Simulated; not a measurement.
# LaBIr2Tb2, r2SCAN +U: a self-consistent calculation at fixed positions

Program: an electronic-structure code (development build), plane waves with its own PAW datasets. The cell is a known structure type with other elements put in, at an estimated volume. It was generated, and needn't be a real material.

## Input

Lengths are in Å, energies in eV and positions fractional. Keys for the starting density, mixing and convergence are left out.

```yaml
crystal:
  lattice:
    - [4.66028383, 0.0, 0.0]
    - [0.0, 4.66028383, 0.0]
    - [0.0, 0.0, 6.26606452]
  atoms:
    - { symbol: La, position: [0.0, 0.0, 0.5] }
    - { symbol: B, position: [0.0, 0.0, 0.0] }
    - { symbol: Ir, position: [0.5, 0.5, 0.2537] }
    - { symbol: Ir, position: [0.5, 0.5, 0.7463] }
    - { symbol: Tb, position: [0.0, 0.5, 0.0] }
    - { symbol: Tb, position: [0.5, 0.0, 0.0] }
kpoints:
  mp_grid: { grid: [4, 4, 3], shift: [0.5, 0.5, 0.5] }
magnetization:
  spin_polarized: true
scf:
  occupations: { method: fermi_dirac, width: 0.0826 }
hamiltonian:
  pseudopotentials: { kind: paw }
  xc: r2scan
  hubbard:
    projectors: all-electron-ortho-atomic
    sites: [{ species: Tb, l: f, u_eff: 3.86 }]
basis:
  ecutwfc: 500
```

## Result

- Free energy: -50232.3893 eV per cell, -8372.0649 eV per atom (its zero depends on the PAW datasets)
- Energy extrapolated to zero smearing: -50232.3529 eV per cell
- Valence electrons: 86
- k-points at the start of the run: 24 (the crystal's symmetry wasn't imposed)
- Spin: collinear
- Total spin moment of the cell: about 12.2 μB

Electrons near each atom are the smooth valence density's integral over a sphere (radii in Å: La 1.40, B 1.15, Ir 1.40, Tb 1.40). The spheres may overlap, only waves up to 11 Å⁻¹ are summed, and the values aren't ionic charges. The spin moments are the program's own, from other spheres that don't overlap.

| Atom | Electrons | Spin moment, μB |
|---|---|---|
| La 1 | 8.02 | 0.03 |
| B 2 | 2.87 | -0.06 |
| Ir 3 | 15.94 | -0.12 |
| Ir 4 | 15.94 | -0.12 |
| Tb 5 | 17.13 | 6.00 |
| Tb 6 | 17.13 | 6.00 |

Long-wave Fourier components of the smooth valence density, as its integral over the cell times exp(-iG·r), in electrons:

| h k l | d, Å | Re | Im |
|---|---|---|---|
| 0 0 1 | 6.266 | 26.7 | 0.00 |
| 0 1 0 | 4.660 | -18.1 | 0.00 |
| 1 0 0 | 4.660 | -18.1 | 0.00 |
| 0 1 1 | 3.739 | -2.90 | 0.00 |
| 0 1 -1 | 3.739 | -2.91 | 0.00 |
| 1 0 1 | 3.739 | -2.91 | 0.00 |
| 1 0 -1 | 3.739 | -2.90 | 0.00 |
| 1 1 0 | 3.295 | 3.55 | 0.00 |
| 1 -1 0 | 3.295 | 3.55 | 0.00 |
| 0 0 2 | 3.133 | 8.80 | 0.00 |
| 1 1 1 | 2.917 | -25.3 | 0.00 |
| 1 1 -1 | 2.917 | -25.3 | 0.00 |
| 1 -1 1 | 2.917 | -25.3 | 0.00 |
| 1 -1 -1 | 2.917 | -25.3 | 0.00 |

This state isn't known to be the ground state. An open f shell has many self-consistent states, and a run often ends in a higher one.
